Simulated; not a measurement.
# Eu4Ga4Sn4, a composed functional: a self-consistent calculation at fixed positions

Program: an electronic-structure code (development build), plane waves with its own PAW datasets. The cell is strained, with displaced atoms. It was generated, and needn't be a real material.

## Input

Lengths are in Å, energies in eV and positions fractional. Keys for the starting density, mixing and convergence are left out.

```yaml
crystal:
  lattice:
    - [4.416412, 0.000204, 0.038967]
    - [-2.208029, 3.894884, 0.041265]
    - [0.15561, 0.280117, 17.207769]
  atoms:
    - { symbol: Eu, position: [0.036395, 0.05346, 0.013897] }
    - { symbol: Eu, position: [0.004909, 0.974582, 0.501303] }
    - { symbol: Eu, position: [0.00118, 0.982595, 0.241802] }
    - { symbol: Eu, position: [0.016383, 0.026123, 0.744319] }
    - { symbol: Ga, position: [0.65199, 0.31396, 0.161341] }
    - { symbol: Ga, position: [0.264062, 0.61958, 0.659538] }
    - { symbol: Ga, position: [0.711336, 0.32759, 0.344108] }
    - { symbol: Ga, position: [0.365527, 0.67666, 0.84061] }
    - { symbol: Sn, position: [0.341753, 0.683753, 0.121839] }
    - { symbol: Sn, position: [0.685538, 0.32508, 0.613277] }
    - { symbol: Sn, position: [0.351419, 0.713396, 0.394599] }
    - { symbol: Sn, position: [0.590163, 0.299055, 0.882137] }
kpoints:
  mp_grid: { grid: [5, 5, 1], shift: [0.0, 0.5, 0.0] }
magnetization:
  spin_polarized: false
scf:
  occupations: { method: fermi_dirac, width: 0.0847 }
hamiltonian:
  pseudopotentials: { kind: paw }
  xc: { exchange: r2scan, correlation: pbe }
basis:
  ecutwfc: 500
```

## Result

- Free energy: -74404.5238 eV per cell, -6200.3770 eV per atom (its zero depends on the PAW datasets)
- Energy extrapolated to zero smearing: -74404.3075 eV per cell
- Valence electrons: 176
- k-points at the start of the run: 13
- Spin: not polarised

Electrons near each atom are the smooth valence density's integral over a sphere (radii in Å: Eu 1.40, Ga 1.40, Sn 1.40). The spheres may overlap, only waves up to 11 Å⁻¹ are summed, and the values aren't ionic charges.

| Atom | Electrons |
|---|---|
| Eu 1 | 14.70 |
| Eu 2 | 14.74 |
| Eu 3 | 14.80 |
| Eu 4 | 14.84 |
| Ga 5 | 12.25 |
| Ga 6 | 12.26 |
| Ga 7 | 12.11 |
| Ga 8 | 12.19 |
| Sn 9 | 12.50 |
| Sn 10 | 12.46 |
| Sn 11 | 12.44 |
| Sn 12 | 12.45 |

Long-wave Fourier components of the smooth valence density, as its integral over the cell times exp(-iG·r), in electrons:

| h k l | d, Å | Re | Im |
|---|---|---|---|
| 0 0 1 | 17.199 | -1.35 | -0.95 |
| 0 0 2 | 8.600 | -13.8 | -5.63 |
| 0 0 3 | 5.733 | -5.24 | -4.01 |
| 0 0 4 | 4.300 | -19.3 | 3.64 |
| 0 1 0 | 3.893 | 10.8 | -4.54 |
| 1 -1 0 | 3.842 | 2.10 | -0.93 |
| 1 0 0 | 3.841 | 6.32 | -5.70 |
| 0 1 1 | 3.824 | -0.25 | -10.1 |
| 1 0 1 | 3.773 | 3.83 | -5.79 |
| 0 1 -1 | 3.772 | 4.09 | -1.05 |
| 1 -1 -1 | 3.749 | 15.2 | -1.27 |
| 1 -1 1 | 3.749 | -1.23 | 5.30 |
| 1 0 -1 | 3.724 | -18.7 | -3.48 |
| 0 1 2 | 3.590 | 3.89 | 1.04 |

This state isn't known to be the ground state.
